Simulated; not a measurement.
# CsO3Sm, PBE0: a self-consistent calculation at fixed positions

Program: an electronic-structure code (development build), plane waves with its own PAW datasets. The cell is a known structure type with other elements put in, at an estimated volume. It was generated, and needn't be a real material.

## Input

Lengths are in Å, energies in eV and positions fractional. Keys for the starting density, mixing and convergence are left out.

```yaml
crystal:
  lattice:
    - [4.41601129, 0.0, 0.0]
    - [0.0, 4.41601129, 0.0]
    - [0.0, 0.0, 4.41601129]
  atoms:
    - { symbol: Cs, position: [0.5, 0.5, 0.5] }
    - { symbol: O, position: [0.5, 0.0, 0.0] }
    - { symbol: O, position: [0.0, 0.5, 0.0] }
    - { symbol: O, position: [0.0, 0.0, 0.5] }
    - { symbol: Sm, position: [0.0, 0.0, 0.0], spin: 5.0 }
kpoints:
  mp_grid: { grid: [4, 4, 4], shift: [0, 0, 0] }
magnetization:
  spin_polarized: true
scf:
  occupations: { method: fermi_dirac }
hamiltonian:
  pseudopotentials: { kind: paw }
  xc: pbe0
basis:
  ecutwfc: 420
```

## Result

- Free energy: -15621.9188 eV per cell, -3124.3838 eV per atom (its zero depends on the PAW datasets)
- Energy extrapolated to zero smearing: -15621.9155 eV per cell
- Valence electrons: 43
- k-points at the start of the run: 10
- Spin: collinear
- Total spin moment of the cell: about 3.0 μB

Electrons near each atom are the smooth valence density's integral over a sphere (radii in Å: Cs 1.40, O 0.95, Sm 1.40). The spheres may overlap, only waves up to 11 Å⁻¹ are summed, and the values aren't ionic charges. The spin moments are the program's own, from other spheres that don't overlap.

| Atom | Electrons | Spin moment, μB |
|---|---|---|
| Cs 1 | 6.73 | -0.01 |
| O 2 | 5.61 | -0.47 |
| O 3 | 5.56 | -0.69 |
| O 4 | 5.56 | -0.69 |
| Sm 5 | 14.00 | 4.75 |

Long-wave Fourier components of the smooth valence density, as its integral over the cell times exp(-iG·r), in electrons:

| h k l | d, Å | Re | Im |
|---|---|---|---|
| 0 0 1 | 4.416 | 11.6 | 0.00 |
| 0 1 0 | 4.416 | 11.6 | 0.00 |
| 1 0 0 | 4.416 | 11.6 | 0.00 |
| 0 1 1 | 3.123 | 7.79 | 0.00 |
| 0 1 -1 | 3.123 | 7.79 | 0.00 |
| 1 0 1 | 3.123 | 7.51 | 0.00 |
| 1 0 -1 | 3.123 | 7.51 | 0.00 |
| 1 1 0 | 3.123 | 7.51 | 0.00 |
| 1 -1 0 | 3.123 | 7.51 | 0.00 |
| 1 1 1 | 2.550 | -6.62 | 0.00 |
| 1 1 -1 | 2.550 | -6.62 | 0.00 |
| 1 -1 1 | 2.550 | -6.62 | 0.00 |
| 1 -1 -1 | 2.550 | -6.62 | 0.00 |
| 0 0 2 | 2.208 | 17.1 | 0.00 |

A later search on this cell and these settings reached a lower state, so the state above isn't the ground state. A hybrid can settle in a wrong state on a partly filled d or f shell, so these values are doubtful.
